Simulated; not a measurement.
# B4Co6Hf2, PBE: a self-consistent calculation at fixed positions

Program: an electronic-structure code (development build), plane waves with its own PAW datasets. The cell is strained, with displaced atoms. It was generated, and needn't be a real material.

## Input

Lengths are in Å, energies in eV and positions fractional. Keys for the starting density, mixing and convergence are left out.

```yaml
crystal:
  lattice:
    - [2.391163, 4.208511, 0.056817]
    - [-2.431999, 4.273241, 3.031378]
    - [2.573088, -4.272392, 3.142668]
  atoms:
    - { symbol: B, position: [0.348065, 0.697357, 0.373416] }
    - { symbol: B, position: [0.313994, 0.183929, 0.807758] }
    - { symbol: B, position: [0.697365, 0.859158, 0.204627] }
    - { symbol: B, position: [0.701566, 0.337957, 0.677769] }
    - { symbol: Co, position: [0.49343, 0.496405, 0.014566] }
    - { symbol: Co, position: [0.513869, 0.983688, 0.485077] }
    - { symbol: Co, position: [0.511428, 0.267144, 0.285445] }
    - { symbol: Co, position: [0.503012, 0.700276, 0.720485] }
    - { symbol: Co, position: [0.000448, 0.524304, 0.009239] }
    - { symbol: Co, position: [0.964906, 0.027944, 0.514335] }
    - { symbol: Hf, position: [0.011594, 0.9976, 0.036709] }
    - { symbol: Hf, position: [0.024233, 0.49484, 0.509102] }
kpoints:
  mp_grid: { grid: [4, 4, 4], shift: [0.5, 0.0, 0.0] }
magnetization:
  spin_polarized: false
scf:
  occupations: { method: fermi_dirac }
  lower_state_search: "off"
hamiltonian:
  pseudopotentials: { kind: paw }
  xc: pbe
basis:
  ecutwfc: 420
```

## Result

- Free energy: -62827.7866 eV per cell, -5235.6489 eV per atom (its zero depends on the PAW datasets)
- Energy extrapolated to zero smearing: -62827.6723 eV per cell
- Valence electrons: 166
- k-points at the start of the run: 32
- Spin: not polarised

Electrons near each atom are the smooth valence density's integral over a sphere (radii in Å: B 1.15, Co 1.39, Hf 1.40). The spheres may overlap, only waves up to 11 Å⁻¹ are summed, and the values aren't ionic charges.

| Atom | Electrons |
|---|---|
| B 1 | 3.29 |
| B 2 | 2.87 |
| B 3 | 3.24 |
| B 4 | 3.52 |
| Co 5 | 17.29 |
| Co 6 | 17.73 |
| Co 7 | 17.51 |
| Co 8 | 17.59 |
| Co 9 | 17.46 |
| Co 10 | 17.97 |
| Hf 11 | 23.91 |
| Hf 12 | 23.97 |

Long-wave Fourier components of the smooth valence density, as its integral over the cell times exp(-iG·r), in electrons:

| h k l | d, Å | Re | Im |
|---|---|---|---|
| 0 0 1 | 5.103 | -7.87 | -5.66 |
| 0 1 0 | 4.915 | -5.99 | -0.25 |
| 0 1 -1 | 4.284 | 7.36 | 11.5 |
| 1 1 -1 | 4.240 | 8.09 | 1.17 |
| 1 0 0 | 4.188 | 8.77 | 0.81 |
| 1 1 0 | 3.852 | 6.83 | 4.76 |
| 1 0 -1 | 3.764 | 5.29 | -3.02 |
| 0 1 1 | 3.085 | -33.2 | -3.12 |
| 1 0 1 | 2.884 | 6.21 | -3.31 |
| 1 1 -2 | 2.879 | 3.21 | 15.4 |
| 1 2 -1 | 2.846 | 5.25 | 0.21 |
| 1 -1 0 | 2.780 | 3.94 | 6.58 |
| 0 1 -2 | 2.632 | -5.88 | 1.94 |
| 0 2 -1 | 2.554 | -5.20 | 1.82 |

This state isn't known to be the ground state.
